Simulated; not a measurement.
# CrK4As2, ωPBEh: a self-consistent calculation at fixed positions

Program: an electronic-structure code (development build), plane waves with its own PAW datasets. The cell is a known structure type with other elements put in, at an estimated volume. It was generated, and needn't be a real material.

## Input

Lengths are in Å, energies in eV and positions fractional. Keys for the starting density, mixing and convergence are left out.

```yaml
crystal:
  lattice:
    - [2.860217, 4.954041, 0.0]
    - [-2.860217, 4.954041, 0.0]
    - [0.0, -3.302691, 8.660154]
  atoms:
    - { symbol: Cr, position: [0.0, 0.0, 0.0] }
    - { symbol: K, position: [0.37615, 0.37615, 0.12845] }
    - { symbol: K, position: [0.62385, 0.62385, 0.87155] }
    - { symbol: As, position: [0.07985, 0.07985, 0.23955] }
    - { symbol: As, position: [0.92015, 0.92015, 0.76045] }
    - { symbol: K, position: [0.20833, 0.20833, 0.62499] }
    - { symbol: K, position: [0.79167, 0.79167, 0.37501] }
kpoints:
  mp_grid: { grid: [3, 3, 1], shift: [0, 0, 0] }
magnetization:
  spin_polarized: false
scf:
  occupations: { method: gaussian, width: 0.037 }
hamiltonian:
  pseudopotentials: { kind: paw }
  xc: wpbeh
basis:
  ecutwfc: 420
```

## Result

The hybrid ran on the mesh above. Its free energy and density were then corrected to a 4×4×2 mesh, by adding the change that a PBE run showed between the two meshes.

- Free energy: -19248.8427 eV per cell, -2749.8347 eV per atom (its zero depends on the PAW datasets)
- Valence electrons: 80
- k-points at the start of the run: 4
- Spin: not polarised

Electrons near each atom are the smooth valence density's integral over a sphere (radii in Å: Cr 1.40, K 1.40, As 1.40). The spheres may overlap, only waves up to 11 Å⁻¹ are summed, and the values aren't ionic charges.

| Atom | Electrons |
|---|---|
| Cr 1 | 13.80 |
| K 2 | 7.84 |
| K 3 | 7.84 |
| As 4 | 14.36 |
| As 5 | 14.36 |
| K 6 | 7.83 |
| K 7 | 7.83 |

Long-wave Fourier components of the smooth valence density, as its integral over the cell times exp(-iG·r), in electrons:

| h k l | d, Å | Re | Im |
|---|---|---|---|
| 0 0 1 | 8.660 | 15.0 | 0.00 |
| 0 1 0 | 4.866 | 28.3 | 0.00 |
| 1 1 -1 | 4.866 | 28.3 | 0.00 |
| 1 0 0 | 4.866 | 28.3 | 0.00 |
| 1 1 0 | 4.629 | 13.7 | 0.00 |
| 0 1 -1 | 4.629 | 13.8 | 0.00 |
| 1 0 -1 | 4.629 | 13.8 | 0.00 |
| 0 0 2 | 4.330 | -13.7 | 0.00 |
| 0 1 1 | 3.939 | -5.42 | 0.00 |
| 1 1 -2 | 3.939 | -5.43 | 0.00 |
| 1 0 1 | 3.939 | -5.42 | 0.00 |
| 0 1 -2 | 3.586 | 11.9 | 0.00 |
| 1 1 1 | 3.586 | 11.9 | 0.00 |
| 1 0 -2 | 3.586 | 11.9 | 0.00 |

This state isn't known to be the ground state.
